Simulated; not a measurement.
# Al2HSe4Be, a composed functional: a self-consistent calculation at fixed positions

Program: an electronic-structure code (development build), plane waves with its own PAW datasets. The cell is a crystal's, with a point defect. It was generated, and needn't be a real material.

## Input

Lengths are in Å, energies in eV and positions fractional. Keys for the starting density, mixing and convergence are left out.

```yaml
crystal:
  lattice:
    - [0.136715, 5.547904, -0.103584]
    - [5.353215, 0.136715, 0.046109]
    - [2.701586, 2.93976, -5.23091]
  atoms:
    - { symbol: Al, position: [0.735507, 0.272141, 0.468359] }
    - { symbol: H, position: [0.008068, 0.022888, 0.00626] }
    - { symbol: Se, position: [0.37723, 0.410118, 0.71603] }
    - { symbol: Se, position: [0.576204, 0.104546, 0.27682] }
    - { symbol: Se, position: [0.915327, 0.867359, 0.671088] }
    - { symbol: Se, position: [0.16423, 0.573991, 0.272895] }
    - { symbol: Al, position: [0.525965, 0.506181, 0.007089] }
    - { symbol: Be, position: [0.379636, 0.880363, 0.764447] }
kpoints:
  mp_grid: { grid: [4, 4, 4], shift: [0.5, 0.0, 0.0] }
magnetization:
  spin_polarized: false
scf:
  occupations: { method: fermi_dirac }
  lower_state_search: "off"
hamiltonian:
  pseudopotentials: { kind: paw }
  xc: { exchange: r2scan, correlation: pbesol }
basis:
  ecutwfc: 500
```

## Result

- Free energy: -23131.2646 eV per cell, -2891.4081 eV per atom (its zero depends on the PAW datasets)
- Energy extrapolated to zero smearing: -23131.2239 eV per cell
- Valence electrons: 73
- k-points at the start of the run: 32
- Spin: not polarised

Electrons near each atom are the smooth valence density's integral over a sphere (radii in Å: Al 1.40, H 0.66, Se 1.40, Be 1.31). The spheres may overlap, only waves up to 11 Å⁻¹ are summed, and the values aren't ionic charges.

| Atom | Electrons |
|---|---|
| Al 1 | 2.56 |
| H 2 | 0.48 |
| Se 3 | 15.18 |
| Se 4 | 15.26 |
| Se 5 | 15.13 |
| Se 6 | 15.33 |
| Al 7 | 2.75 |
| Be 8 | 1.50 |

Long-wave Fourier components of the smooth valence density, as its integral over the cell times exp(-iG·r), in electrons:

| h k l | d, Å | Re | Im |
|---|---|---|---|
| 0 0 1 | 5.199 | -12.8 | -0.91 |
| 1 0 1 | 4.968 | -4.30 | 2.96 |
| 1 0 0 | 4.814 | -4.65 | -7.07 |
| 0 1 0 | 4.791 | -3.71 | -0.16 |
| 0 1 1 | 4.720 | -7.13 | -2.19 |
| 1 1 1 | 3.949 | 1.70 | -1.73 |
| 1 -1 0 | 3.754 | 1.46 | 3.16 |
| 1 1 2 | 3.165 | 10.7 | -41.0 |
| 1 1 0 | 3.124 | 1.00 | 42.7 |
| 1 -1 1 | 3.101 | 2.05 | 40.6 |
| 1 0 2 | 2.990 | 8.53 | 2.50 |
| 1 -1 -1 | 2.989 | -7.13 | -38.2 |
| 0 1 -1 | 2.933 | 2.18 | -0.73 |
| 1 0 -1 | 2.889 | -0.01 | -5.13 |

This state isn't known to be the ground state.
